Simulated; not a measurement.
# Si8Ca8, PBE: a self-consistent calculation at fixed positions

Program: an electronic-structure code (development build), plane waves with its own PAW datasets. The cell is a known structure type with other elements put in, then strained and with its atoms displaced. It was generated, and needn't be a real material.

## Input

Lengths are in Å, energies in eV and positions fractional. Keys for the starting density, mixing and convergence are left out.

```yaml
crystal:
  lattice:
    - [8.356602, 0.121787, 0.091878]
    - [0.057994, 4.024963, -0.037209]
    - [0.123079, -0.104674, 11.010922]
  atoms:
    - { symbol: Si, position: [0.227808, 0.19506, 0.421867] }
    - { symbol: Si, position: [0.253941, 0.753189, 0.925063] }
    - { symbol: Si, position: [0.736666, 0.318878, 0.072603] }
    - { symbol: Si, position: [0.788733, 0.751982, 0.584481] }
    - { symbol: Ca, position: [0.009068, 0.287944, 0.623595] }
    - { symbol: Ca, position: [0.490699, 0.701788, 0.106613] }
    - { symbol: Ca, position: [0.442251, 0.192898, 0.886769] }
    - { symbol: Ca, position: [0.011205, 0.65183, 0.383953] }
    - { symbol: Si, position: [0.659384, 0.26286, 0.663471] }
    - { symbol: Si, position: [0.843445, 0.847718, 0.200436] }
    - { symbol: Si, position: [0.146101, 0.238482, 0.82956] }
    - { symbol: Si, position: [0.31411, 0.806415, 0.336228] }
    - { symbol: Ca, position: [0.130103, 0.237202, 0.135526] }
    - { symbol: Ca, position: [0.353257, 0.779246, 0.629496] }
    - { symbol: Ca, position: [0.649138, 0.253359, 0.380388] }
    - { symbol: Ca, position: [0.84095, 0.772194, 0.879869] }
kpoints:
  mp_grid: { grid: [2, 5, 2], shift: [0.0, 0.5, 0.0] }
magnetization:
  spin_polarized: false
scf:
  occupations: { method: fermi_dirac }
  lower_state_search: "off"
hamiltonian:
  pseudopotentials: { kind: paw }
  xc: pbe
basis:
  ecutwfc: 420
```

## Result

- Free energy: -19622.2549 eV per cell, -1226.3909 eV per atom (its zero depends on the PAW datasets)
- Energy extrapolated to zero smearing: -19622.1284 eV per cell
- Valence electrons: 112
- k-points at the start of the run: 12
- Spin: not polarised

Electrons near each atom are the smooth valence density's integral over a sphere (radii in Å: Si 1.40, Ca 1.40). The spheres may overlap, only waves up to 11 Å⁻¹ are summed, and the values aren't ionic charges.

| Atom | Electrons |
|---|---|
| Si 1 | 3.79 |
| Si 2 | 3.51 |
| Si 3 | 3.26 |
| Si 4 | 3.41 |
| Ca 5 | 8.76 |
| Ca 6 | 8.65 |
| Ca 7 | 8.82 |
| Ca 8 | 8.82 |
| Si 9 | 3.29 |
| Si 10 | 3.22 |
| Si 11 | 3.45 |
| Si 12 | 3.69 |
| Ca 13 | 8.44 |
| Ca 14 | 8.41 |
| Ca 15 | 8.40 |
| Ca 16 | 8.40 |

Long-wave Fourier components of the smooth valence density, as its integral over the cell times exp(-iG·r), in electrons:

| h k l | d, Å | Re | Im |
|---|---|---|---|
| 0 0 1 | 11.007 | -0.26 | 0.30 |
| 1 0 0 | 8.352 | 2.61 | -4.05 |
| 1 0 1 | 6.727 | -7.90 | -2.56 |
| 1 0 -1 | 6.582 | -10.6 | 0.01 |
| 0 0 2 | 5.504 | 3.45 | 0.89 |
| 1 0 2 | 4.644 | -9.49 | 0.64 |
| 1 0 -2 | 4.549 | 4.07 | 0.66 |
| 2 0 0 | 4.176 | 7.17 | 2.93 |
| 0 1 0 | 4.023 | -0.80 | -1.36 |
| 2 0 1 | 3.934 | -16.2 | 3.57 |
| 2 0 -1 | 3.876 | 16.1 | 6.42 |
| 0 1 -1 | 3.802 | 2.64 | -2.51 |
| 0 1 1 | 3.755 | 4.00 | 5.12 |
| 0 0 3 | 3.669 | 2.37 | 0.44 |

This state isn't known to be the ground state.
